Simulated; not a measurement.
# NbCrF6, a composed functional: a self-consistent calculation at fixed positions

Program: an electronic-structure code (development build), plane waves with its own PAW datasets. The cell is strained, with displaced atoms. It was generated, and needn't be a real material.

## Input

Lengths are in Å, energies in eV and positions fractional. Keys for the starting density, mixing and convergence are left out.

```yaml
crystal:
  lattice:
    - [-0.032356, 5.665265, 0.021033]
    - [5.694062, -0.032356, 0.038833]
    - [2.801228, 2.800409, -4.29225]
  atoms:
    - { symbol: Nb, position: [0.963958, 0.977353, 0.001613] }
    - { symbol: Cr, position: [0.505929, 0.514972, 0.979352] }
    - { symbol: F, position: [0.252552, 0.233702, 0.036367] }
    - { symbol: F, position: [0.267919, 0.791064, 0.976371] }
    - { symbol: F, position: [0.727411, 0.747113, 0.999641] }
    - { symbol: F, position: [0.751941, 0.268144, 0.002831] }
    - { symbol: F, position: [0.195176, 0.164087, 0.567857] }
    - { symbol: F, position: [0.787371, 0.774655, 0.444337] }
kpoints:
  mp_grid: { grid: [4, 4, 4], shift: [0.0, 0.5, 0.5] }
magnetization:
  spin_polarized: false
scf:
  occupations: { method: fermi_dirac }
  lower_state_search: "off"
hamiltonian:
  pseudopotentials: { kind: paw }
  xc:
    exchange: { pbe: { weight: 1.0, kappa: 0.498, mu: 0.1897 } }
    correlation: pbe
basis:
  ecutwfc: 420
```

## Result

- Free energy: -12715.6352 eV per cell, -1589.4544 eV per atom (its zero depends on the PAW datasets)
- Energy extrapolated to zero smearing: -12715.4758 eV per cell
- Valence electrons: 69
- k-points at the start of the run: 32
- Spin: not polarised

Electrons near each atom are the smooth valence density's integral over a sphere (radii in Å: Nb 1.40, Cr 1.40, F 0.96). The spheres may overlap, only waves up to 11 Å⁻¹ are summed, and the values aren't ionic charges.

| Atom | Electrons |
|---|---|
| Nb 1 | 11.93 |
| Cr 2 | 13.47 |
| F 3 | 6.69 |
| F 4 | 6.71 |
| F 5 | 6.80 |
| F 6 | 6.71 |
| F 7 | 6.72 |
| F 8 | 6.71 |

Long-wave Fourier components of the smooth valence density, as its integral over the cell times exp(-iG·r), in electrons:

| h k l | d, Å | Re | Im |
|---|---|---|---|
| 0 1 0 | 4.785 | 3.63 | 3.02 |
| 1 0 0 | 4.754 | -0.31 | 2.60 |
| 0 1 1 | 4.725 | -2.75 | 0.88 |
| 1 0 1 | 4.722 | -3.07 | 0.98 |
| 0 0 1 | 4.322 | 33.1 | 1.21 |
| 1 -1 0 | 4.039 | 31.3 | -1.88 |
| 1 1 1 | 3.993 | 30.1 | 3.07 |
| 1 -1 1 | 2.957 | 5.87 | 0.74 |
| 1 1 0 | 2.955 | 6.52 | -4.95 |
| 1 -1 -1 | 2.945 | 5.46 | 1.55 |
| 1 1 2 | 2.911 | 4.97 | 1.43 |
| 0 2 1 | 2.847 | 3.83 | 7.79 |
| 2 0 1 | 2.832 | 4.20 | 4.47 |
| 0 1 -1 | 2.585 | -6.24 | 1.09 |

This state isn't known to be the ground state.
